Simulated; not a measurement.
# La4Ge2Zn10, r2SCAN: a self-consistent calculation at fixed positions

Program: an electronic-structure code (development build), plane waves with its own PAW datasets. The cell is a known structure type with other elements put in, at an estimated volume. It was generated, and needn't be a real material.

## Input

Lengths are in Å, energies in eV and positions fractional. Keys for the starting density, mixing and convergence are left out.

```yaml
crystal:
  lattice:
    - [4.388929, 0.0, 0.0]
    - [2.194465, -8.111714, 0.0]
    - [0.0, 0.0, -8.837694]
  atoms:
    - { symbol: La, position: [0.7941, 0.4118, 0.75] }
    - { symbol: La, position: [0.2059, 0.5882, 0.25] }
    - { symbol: La, position: [0.0, 0.0, 0.0] }
    - { symbol: La, position: [0.0, 0.0, 0.5] }
    - { symbol: Ge, position: [0.44414, 0.11172, 0.75] }
    - { symbol: Ge, position: [0.55586, 0.88828, 0.25] }
    - { symbol: Zn, position: [0.18537, 0.62926, 0.89151] }
    - { symbol: Zn, position: [0.81463, 0.37074, 0.39151] }
    - { symbol: Zn, position: [0.81463, 0.37074, 0.10849] }
    - { symbol: Zn, position: [0.18537, 0.62926, 0.60849] }
    - { symbol: Zn, position: [0.34295, 0.3141, 0.98612] }
    - { symbol: Zn, position: [0.65705, 0.6859, 0.48612] }
    - { symbol: Zn, position: [0.65705, 0.6859, 0.01388] }
    - { symbol: Zn, position: [0.34295, 0.3141, 0.51388] }
    - { symbol: Zn, position: [0.60411, 0.79178, 0.75] }
    - { symbol: Zn, position: [0.39589, 0.20822, 0.25] }
kpoints:
  mp_grid: { grid: [4, 3, 2], shift: [0.0, 0.0, 0.5] }
magnetization:
  spin_polarized: false
scf:
  occupations: { method: cold, width: 0.067 }
  lower_state_search: "off"
hamiltonian:
  pseudopotentials: { kind: paw }
  xc: r2scan
basis:
  ecutwfc: 500
```

## Result

- Free energy: -66929.6491 eV per cell, -4183.1031 eV per atom (its zero depends on the PAW datasets)
- Energy extrapolated to zero smearing: -66929.6472 eV per cell
- Valence electrons: 192
- k-points at the start of the run: 7
- Spin: not polarised

Electrons near each atom are the smooth valence density's integral over a sphere (radii in Å: La 1.40, Ge 1.40, Zn 1.40). The spheres may overlap, only waves up to 11 Å⁻¹ are summed, and the values aren't ionic charges.

| Atom | Electrons |
|---|---|
| La 1 | 8.34 |
| La 2 | 8.34 |
| La 3 | 8.18 |
| La 4 | 8.18 |
| Ge 5 | 13.05 |
| Ge 6 | 13.05 |
| Zn 7 | 11.52 |
| Zn 8 | 11.52 |
| Zn 9 | 11.52 |
| Zn 10 | 11.52 |
| Zn 11 | 11.52 |
| Zn 12 | 11.52 |
| Zn 13 | 11.52 |
| Zn 14 | 11.52 |
| Zn 15 | 11.34 |
| Zn 16 | 11.34 |

Long-wave Fourier components of the smooth valence density, as its integral over the cell times exp(-iG·r), in electrons:

| h k l | d, Å | Re | Im |
|---|---|---|---|
| 0 1 0 | 8.112 | -20.2 | 0.00 |
| 0 1 1 | 5.976 | -12.3 | 0.00 |
| 0 1 -1 | 5.976 | 12.3 | 0.00 |
| 0 0 2 | 4.419 | 4.39 | 0.00 |
| 1 0 0 | 4.237 | -27.3 | 0.00 |
| 1 1 0 | 4.237 | -27.3 | 0.00 |
| 0 2 0 | 4.056 | -24.8 | 0.00 |
| 0 1 2 | 3.880 | -20.9 | 0.00 |
| 0 1 -2 | 3.880 | -20.9 | 0.00 |
| 1 0 1 | 3.820 | 9.96 | 0.00 |
| 1 0 -1 | 3.820 | -9.96 | 0.00 |
| 1 1 1 | 3.820 | -9.96 | 0.00 |
| 1 1 -1 | 3.820 | 9.96 | 0.00 |
| 0 2 1 | 3.686 | 23.7 | 0.00 |

This state isn't known to be the ground state.
